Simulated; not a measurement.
# Ba4Sb4Zn2, PBE: a self-consistent calculation at fixed positions

Program: an electronic-structure code (development build), plane waves with its own PAW datasets. The cell is strained, with displaced atoms. It was generated, and needn't be a real material.

## Input

Lengths are in Å, energies in eV and positions fractional. Keys for the starting density, mixing and convergence are left out.

```yaml
crystal:
  lattice:
    - [-0.033789, -0.015236, 7.06308]
    - [7.140508, -3.612438, 3.505104]
    - [7.19582, 3.654734, -3.57372]
  atoms:
    - { symbol: Ba, position: [0.3175, 0.062371, 0.676534] }
    - { symbol: Ba, position: [0.709562, 0.921247, 0.377346] }
    - { symbol: Ba, position: [0.198298, 0.646965, 0.078256] }
    - { symbol: Ba, position: [0.782159, 0.34839, 0.915271] }
    - { symbol: Sb, position: [0.332471, 0.792844, 0.433404] }
    - { symbol: Sb, position: [0.713725, 0.175297, 0.594801] }
    - { symbol: Sb, position: [0.185411, 0.402309, 0.790997] }
    - { symbol: Sb, position: [0.837464, 0.554544, 0.219571] }
    - { symbol: Zn, position: [0.250471, 0.51495, 0.480424] }
    - { symbol: Zn, position: [0.804821, 0.472561, 0.526819] }
kpoints:
  mp_grid: { grid: [4, 3, 3], shift: [0.0, 0.0, 0.0] }
magnetization:
  spin_polarized: false
scf:
  occupations: { method: fermi_dirac }
  lower_state_search: "off"
hamiltonian:
  pseudopotentials: { kind: paw }
  xc: pbe
basis:
  ecutwfc: 420
```

## Result

- Free energy: -56382.2396 eV per cell, -5638.2240 eV per atom (its zero depends on the PAW datasets)
- Energy extrapolated to zero smearing: -56382.2293 eV per cell
- Valence electrons: 124
- k-points at the start of the run: 19
- Spin: not polarised

Electrons near each atom are the smooth valence density's integral over a sphere (radii in Å: Ba 1.40, Sb 1.40, Zn 1.40). The spheres may overlap, only waves up to 11 Å⁻¹ are summed, and the values aren't ionic charges.

| Atom | Electrons |
|---|---|
| Ba 1 | 7.37 |
| Ba 2 | 7.35 |
| Ba 3 | 7.35 |
| Ba 4 | 7.36 |
| Sb 5 | 13.19 |
| Sb 6 | 13.18 |
| Sb 7 | 13.29 |
| Sb 8 | 13.21 |
| Zn 9 | 11.29 |
| Zn 10 | 11.43 |

Long-wave Fourier components of the smooth valence density, as its integral over the cell times exp(-iG·r), in electrons:

| h k l | d, Å | Re | Im |
|---|---|---|---|
| 0 1 1 | 7.168 | 28.0 | 1.41 |
| 0 0 1 | 6.486 | -34.6 | 4.15 |
| 0 1 0 | 6.456 | -30.8 | -2.53 |
| 1 0 -1 | 6.360 | 1.70 | -0.55 |
| 1 1 0 | 6.312 | -4.14 | -1.10 |
| 1 1 -1 | 5.071 | -0.61 | 0.63 |
| 1 0 0 | 5.049 | 4.95 | 0.44 |
| 1 0 -2 | 4.161 | -21.5 | 2.64 |
| 1 -1 -1 | 4.133 | 23.9 | -8.01 |
| 1 1 1 | 4.122 | -14.5 | 0.64 |
| 1 2 0 | 4.118 | 19.2 | 4.49 |
| 0 1 2 | 4.001 | -12.9 | 4.85 |
| 0 2 1 | 3.979 | -16.7 | -2.61 |
| 1 -1 -2 | 3.975 | -1.22 | 1.33 |

This state isn't known to be the ground state.
